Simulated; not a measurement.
# Al8Ti8Cu16, a composed functional: a self-consistent calculation at fixed positions

Program: an electronic-structure code (development build), plane waves with its own PAW datasets. The cell is disordered. It was generated, and needn't be a real material.

## Input

Lengths are in Å, energies in eV and positions fractional. Keys for the starting density, mixing and convergence are left out.

```yaml
crystal:
  lattice:
    - [6.91002, -1.042805, 0.539172]
    - [0.505127, 7.244504, 2.55393]
    - [-0.09682, 0.075892, 9.624284]
  atoms:
    - { symbol: Al, position: [0.089279, 0.616086, 0.1547] }
    - { symbol: Al, position: [0.038411, 0.871544, 0.280325] }
    - { symbol: Al, position: [0.832644, 0.37298, 0.487661] }
    - { symbol: Al, position: [0.116604, 0.151071, 0.306773] }
    - { symbol: Al, position: [0.430813, 0.258332, 0.294713] }
    - { symbol: Al, position: [0.47745, 0.946336, 0.897711] }
    - { symbol: Al, position: [0.757748, 0.628726, 0.14635] }
    - { symbol: Al, position: [0.219594, 0.840145, 0.683949] }
    - { symbol: Ti, position: [0.426919, 0.554185, 0.075893] }
    - { symbol: Ti, position: [0.824677, 0.968736, 0.793927] }
    - { symbol: Ti, position: [0.073726, 0.613555, 0.523255] }
    - { symbol: Ti, position: [0.441425, 0.524259, 0.540389] }
    - { symbol: Ti, position: [0.791263, 0.28164, 0.2606] }
    - { symbol: Ti, position: [0.388031, 0.867513, 0.191683] }
    - { symbol: Ti, position: [0.956038, 0.318342, 0.786425] }
    - { symbol: Ti, position: [0.116362, 0.557968, 0.911374] }
    - { symbol: Cu, position: [0.549837, 0.812848, 0.705823] }
    - { symbol: Cu, position: [0.014925, 0.210116, 0.065717] }
    - { symbol: Cu, position: [0.619915, 0.254554, 0.709358] }
    - { symbol: Cu, position: [0.19409, 0.415417, 0.373412] }
    - { symbol: Cu, position: [0.990442, 0.91165, 0.032069] }
    - { symbol: Cu, position: [0.874524, 0.890377, 0.499006] }
    - { symbol: Cu, position: [0.673207, 0.249085, 0.01383] }
    - { symbol: Cu, position: [0.751046, 0.682654, 0.375532] }
    - { symbol: Cu, position: [0.747601, 0.585653, 0.913169] }
    - { symbol: Cu, position: [0.33956, 0.174685, 0.979715] }
    - { symbol: Cu, position: [0.044651, 0.133626, 0.556043] }
    - { symbol: Cu, position: [0.190113, 0.065611, 0.799039] }
    - { symbol: Cu, position: [0.454051, 0.485878, 0.826275] }
    - { symbol: Cu, position: [0.386213, 0.17998, 0.559429] }
    - { symbol: Cu, position: [0.562528, 0.993382, 0.443374] }
    - { symbol: Cu, position: [0.743951, 0.582609, 0.660885] }
kpoints:
  mp_grid: { grid: [3, 3, 2], shift: [0.5, 0.5, 0.0] }
magnetization:
  spin_polarized: false
scf:
  occupations: { method: gaussian, width: 0.2566 }
  lower_state_search: "off"
hamiltonian:
  pseudopotentials: { kind: paw }
  xc: { exchange: pbe, correlation: pbe }
basis:
  ecutwfc: 420
```

## Result

- Free energy: -130290.2913 eV per cell, -4071.5716 eV per atom (its zero depends on the PAW datasets)
- Energy extrapolated to zero smearing: -130289.8344 eV per cell
- Valence electrons: 424
- k-points at the start of the run: 10
- Spin: not polarised

Electrons near each atom are the smooth valence density's integral over a sphere (radii in Å: Al 1.40, Ti 1.40, Cu 1.40). The spheres may overlap, only waves up to 11 Å⁻¹ are summed, and the values aren't ionic charges.

| Atom | Electrons |
|---|---|
| Al 1 | 2.55 |
| Al 2 | 2.67 |
| Al 3 | 2.44 |
| Al 4 | 2.64 |
| Al 5 | 2.60 |
| Al 6 | 2.35 |
| Al 7 | 2.48 |
| Al 8 | 2.28 |
| Ti 9 | 10.99 |
| Ti 10 | 10.95 |
| Ti 11 | 11.07 |
| Ti 12 | 10.81 |
| Ti 13 | 11.02 |
| Ti 14 | 10.67 |
| Ti 15 | 10.94 |
| Ti 16 | 10.96 |
| Cu 17 | 18.77 |
| Cu 18 | 18.80 |
| Cu 19 | 18.83 |
| Cu 20 | 18.97 |
| Cu 21 | 18.77 |
| Cu 22 | 18.83 |
| Cu 23 | 18.48 |
| Cu 24 | 18.84 |
| Cu 25 | 18.78 |
| Cu 26 | 18.69 |
| Cu 27 | 18.94 |
| Cu 28 | 18.90 |
| Cu 29 | 18.78 |
| Cu 30 | 18.81 |
| Cu 31 | 18.60 |
| Cu 32 | 18.92 |

Long-wave Fourier components of the smooth valence density, as the integral over the cell of the density times exp(-iG·r), in electrons:

| h k l | d, Å | Re | Im |
|---|---|---|---|
| 0 0 1 | 9.022 | -8.34 | 61.9 |
| 0 1 0 | 7.222 | 3.98 | -36.7 |
| 1 0 0 | 6.973 | -6.87 | 28.8 |
| 0 1 1 | 6.912 | -0.91 | -28.9 |
| 1 0 1 | 5.768 | -3.71 | -36.3 |
| 1 0 -1 | 5.296 | 23.1 | 13.0 |
| 1 -1 0 | 5.221 | 63.1 | -12.5 |
| 1 -1 -1 | 4.924 | -33.3 | -49.0 |
| 1 1 1 | 4.894 | 73.8 | -16.0 |
| 0 1 -1 | 4.880 | -19.0 | -22.0 |
| 1 1 0 | 4.835 | -16.9 | -15.6 |
| 0 1 2 | 4.600 | 7.63 | -43.9 |
| 0 0 2 | 4.511 | 52.1 | 8.59 |
| 1 -1 1 | 4.199 | 21.6 | 8.15 |

This state isn't known to be the ground state.
